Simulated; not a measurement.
# Au2Ba2Sb2, r2SCAN: a self-consistent calculation at fixed positions

Program: an electronic-structure code (development build), plane waves with its own PAW datasets. The cell matches entry 1510593 of the Crystallography Open Database, at 0.965 times its volume per atom.

## Input

Lengths are in Å, energies in eV and positions fractional. Keys for the starting density, mixing and convergence are left out.

```yaml
crystal:
  lattice:
    - [4.68975594, 0.0, 0.0]
    - [-2.34487797, 4.06145118, 0.0]
    - [0.0, 0.0, 9.18781095]
  atoms:
    - { symbol: Au, position: [0.0, 0.0, 0.0] }
    - { symbol: Au, position: [0.0, 0.0, 0.5] }
    - { symbol: Ba, position: [0.3333, 0.6667, 0.25] }
    - { symbol: Ba, position: [0.6666, 0.3333, 0.75] }
    - { symbol: Sb, position: [0.3333, 0.6667, 0.75] }
    - { symbol: Sb, position: [0.6666, 0.3333, 0.25] }
kpoints:
  mp_grid: { grid: [5, 5, 2], shift: [0.0, 0.0, 0.5] }
magnetization:
  spin_polarized: false
scf:
  occupations: { method: gaussian, width: 0.2664 }
  lower_state_search: "off"
hamiltonian:
  pseudopotentials: { kind: paw }
  xc: r2scan
basis:
  ecutwfc: 500
```

## Result

- Free energy: -51249.7461 eV per cell, -8541.6244 eV per atom (its zero depends on the PAW datasets)
- Energy extrapolated to zero smearing: -51249.6716 eV per cell
- Valence electrons: 88
- k-points at the start of the run: 9
- Spin: not polarised

Electrons near each atom are the smooth valence density's integral over a sphere (radii in Å: Au 1.40, Ba 1.40, Sb 1.40). The spheres may overlap, only waves up to 11 Å⁻¹ are summed, and the values aren't ionic charges.

| Atom | Electrons |
|---|---|
| Au 1 | 17.72 |
| Au 2 | 17.72 |
| Ba 3 | 7.70 |
| Ba 4 | 7.70 |
| Sb 5 | 13.37 |
| Sb 6 | 13.37 |

Long-wave Fourier components of the smooth valence density, as its integral over the cell times exp(-iG·r), in electrons:

| h k l | d, Å | Re | Im |
|---|---|---|---|
| 0 0 2 | 4.594 | -4.82 | 0.00 |
| 0 1 0 | 4.061 | 12.8 | 0.00 |
| 1 0 0 | 4.061 | 12.8 | -0.01 |
| 1 -1 0 | 4.061 | 12.8 | -0.01 |
| 0 1 1 | 3.715 | -9.84 | 0.00 |
| 0 1 -1 | 3.715 | 9.84 | 0.00 |
| 1 0 1 | 3.715 | 9.83 | 0.00 |
| 1 0 -1 | 3.715 | -9.83 | 0.00 |
| 1 -1 1 | 3.715 | -9.83 | 0.00 |
| 1 -1 -1 | 3.715 | 9.83 | 0.00 |
| 0 1 2 | 3.043 | 36.3 | 0.00 |
| 0 1 -2 | 3.043 | 36.3 | 0.00 |
| 1 0 2 | 3.043 | 36.3 | 0.00 |
| 1 0 -2 | 3.043 | 36.3 | 0.00 |

This state isn't known to be the ground state.
